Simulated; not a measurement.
# Ni4Tb2P4, PBE: a self-consistent calculation at fixed positions

Program: an electronic-structure code (development build), plane waves with its own PAW datasets. The cell is strained, with displaced atoms. It was generated, and needn't be a real material.

## Input

Lengths are in Å, energies in eV and positions fractional. Keys for the starting density, mixing and convergence are left out.

```yaml
crystal:
  lattice:
    - [-1.83217, 5.769995, 4.799162]
    - [3.857536, 0.089447, -0.031061]
    - [2.011064, 1.985316, -4.80208]
  atoms:
    - { symbol: Ni, position: [0.362299, 0.263592, 0.872827], spin: 2.0 }
    - { symbol: Ni, position: [0.915868, 0.199796, 0.416433], spin: -2.0 }
    - { symbol: Ni, position: [0.097868, 0.745271, 0.568343], spin: 2.0 }
    - { symbol: Ni, position: [0.604979, 0.749308, 0.100321], spin: -2.0 }
    - { symbol: Tb, position: [0.004044, 0.994621, 0.962862], spin: 6.0 }
    - { symbol: Tb, position: [0.487263, 0.007389, 0.526565], spin: -6.0 }
    - { symbol: P, position: [0.19371, 0.334365, 0.418634], spin: 0.0 }
    - { symbol: P, position: [0.688928, 0.38216, 0.90746], spin: 0.0 }
    - { symbol: P, position: [0.342778, 0.563839, 0.037528], spin: 0.0 }
    - { symbol: P, position: [0.785449, 0.584202, 0.497225], spin: 0.0 }
kpoints:
  mp_grid: { grid: [3, 5, 4], shift: [0.0, 0.5, 0.0] }
magnetization:
  spin_polarized: true
scf:
  occupations: { method: fermi_dirac }
hamiltonian:
  pseudopotentials: { kind: paw }
  xc: pbe
basis:
  ecutwfc: 420
```

## Result

- Free energy: -46275.7316 eV per cell, -4627.5732 eV per atom (its zero depends on the PAW datasets)
- Energy extrapolated to zero smearing: -46275.5060 eV per cell
- Valence electrons: 130
- k-points at the start of the run: 31
- Spin: collinear
- Total spin moment of the cell: about 0.1 μB

Electrons near each atom are the smooth valence density's integral over a sphere (radii in Å: Ni 1.38, Tb 1.40, P 1.39). The spheres may overlap, only waves up to 11 Å⁻¹ are summed, and the values aren't ionic charges. The spin moments are the program's own, from other spheres that don't overlap.

| Atom | Electrons | Spin moment, μB |
|---|---|---|
| Ni 1 | 18.59 | 0.02 |
| Ni 2 | 18.39 | 0.03 |
| Ni 3 | 18.27 | 0.02 |
| Ni 4 | 18.58 | 0.01 |
| Tb 5 | 16.83 | 5.81 |
| Tb 6 | 16.95 | -5.81 |
| P 7 | 5.22 | 0.01 |
| P 8 | 4.79 | 0.01 |
| P 9 | 6.34 | 0.00 |
| P 10 | 5.16 | 0.00 |

Long-wave Fourier components of the smooth valence density, as the integral over the cell of the density times exp(-iG·r), in electrons:

| h k l | d, Å | Re | Im |
|---|---|---|---|
| 1 0 0 | 7.182 | 2.66 | -5.04 |
| 0 0 1 | 4.926 | -4.80 | 6.13 |
| 1 0 -1 | 4.785 | -35.1 | 2.31 |
| 1 -1 -1 | 3.595 | 21.4 | 3.06 |
| 1 0 1 | 3.592 | 2.20 | -0.09 |
| 2 0 0 | 3.591 | 32.7 | 0.67 |
| 0 1 0 | 3.556 | 21.5 | -1.02 |
| 0 1 1 | 3.467 | 0.95 | 3.55 |
| 2 0 -1 | 3.432 | -1.93 | -1.33 |
| 1 -1 0 | 3.329 | 10.7 | 2.88 |
| 1 1 0 | 3.061 | -0.02 | 0.10 |
| 2 -1 -1 | 3.010 | -7.07 | -16.0 |
| 1 1 1 | 2.798 | -23.3 | -4.57 |
| 2 -1 0 | 2.671 | -20.4 | -0.79 |

This state isn't known to be the ground state. An open f shell has many self-consistent states, and a run often ends in a higher one.
